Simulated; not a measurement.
# C3OSF4, PBE: a self-consistent calculation at fixed positions

Program: an electronic-structure code (development build), plane waves with its own PAW datasets. The system is an isolated atom, molecule or cluster in a periodic box.

## Input

Lengths are in Å, energies in eV and positions fractional. Keys for the starting density, mixing and convergence are left out.

```yaml
crystal:
  lattice:
    - [10.290568, 0.0, 0.0]
    - [0.0, 10.244282, 0.0]
    - [0.0, 0.0, 13.159802]
  atoms:
    - { symbol: C, position: [0.455821669, 0.411520913, 0.374150744] }
    - { symbol: O, position: [0.563471876, 0.360839152, 0.412690058] }
    - { symbol: C, position: [0.601191609, 0.41545312, 0.522209794] }
    - { symbol: C, position: [0.618569041, 0.467551001, 0.594316848] }
    - { symbol: S, position: [0.640783863, 0.531519991, 0.719103807] }
    - { symbol: F, position: [0.472545052, 0.540242976, 0.36605995] }
    - { symbol: F, position: [0.359216137, 0.400905702, 0.440455916] }
    - { symbol: F, position: [0.426798778, 0.36578383, 0.280896193] }
    - { symbol: F, position: [0.523163224, 0.639160848, 0.71848968] }
kpoints:
  mp_grid: { grid: [1, 1, 1], shift: [0.0, 0.0, 0.0] }
magnetization:
  spin_polarized: false
scf:
  occupations: { method: fermi_dirac }
  lower_state_search: "off"
hamiltonian:
  pseudopotentials: { kind: paw }
  xc: pbe
basis:
  ecutwfc: 420
```

## Result

- Free energy: -5446.5266 eV per cell, -605.1696 eV per atom (its zero depends on the PAW datasets)
- Energy extrapolated to zero smearing: -5446.5266 eV per cell
- Valence electrons: 52
- k-points at the start of the run: 1
- Spin: not polarised

Electrons near each atom are the smooth valence density's integral over a sphere (radii in Å: C 1.06, O 0.95, S 1.32, F 0.96). The spheres may overlap, only waves up to 11 Å⁻¹ are summed, and the values aren't ionic charges.

| Atom | Electrons |
|---|---|
| C 1 | 6.24 |
| O 2 | 5.88 |
| C 3 | 4.58 |
| C 4 | 4.75 |
| S 5 | 5.88 |
| F 6 | 6.89 |
| F 7 | 6.88 |
| F 8 | 6.83 |
| F 9 | 6.72 |

Long-wave Fourier components of the smooth valence density, as its integral over the cell times exp(-iG·r), in electrons:

| h k l | d, Å | Re | Im |
|---|---|---|---|
| 0 0 1 | 13.160 | -29.6 | -5.20 |
| 1 0 0 | 10.291 | -42.3 | 1.76 |
| 0 1 0 | 10.244 | -40.4 | -10.1 |
| 1 0 1 | 8.106 | 11.8 | 5.66 |
| 1 0 -1 | 8.106 | 35.4 | -6.08 |
| 0 1 1 | 8.084 | 9.38 | 13.4 |
| 0 1 -1 | 8.084 | 37.7 | 6.15 |
| 1 1 0 | 7.260 | 28.7 | 5.33 |
| 1 -1 0 | 7.260 | 36.1 | -9.31 |
| 0 0 2 | 6.580 | -5.47 | 13.2 |
| 1 1 1 | 6.357 | 4.11 | -10.2 |
| 1 1 -1 | 6.357 | -39.9 | -3.90 |
| 1 -1 1 | 6.357 | -21.9 | 1.44 |
| 1 -1 -1 | 6.357 | -17.1 | 13.5 |

This state isn't known to be the ground state.
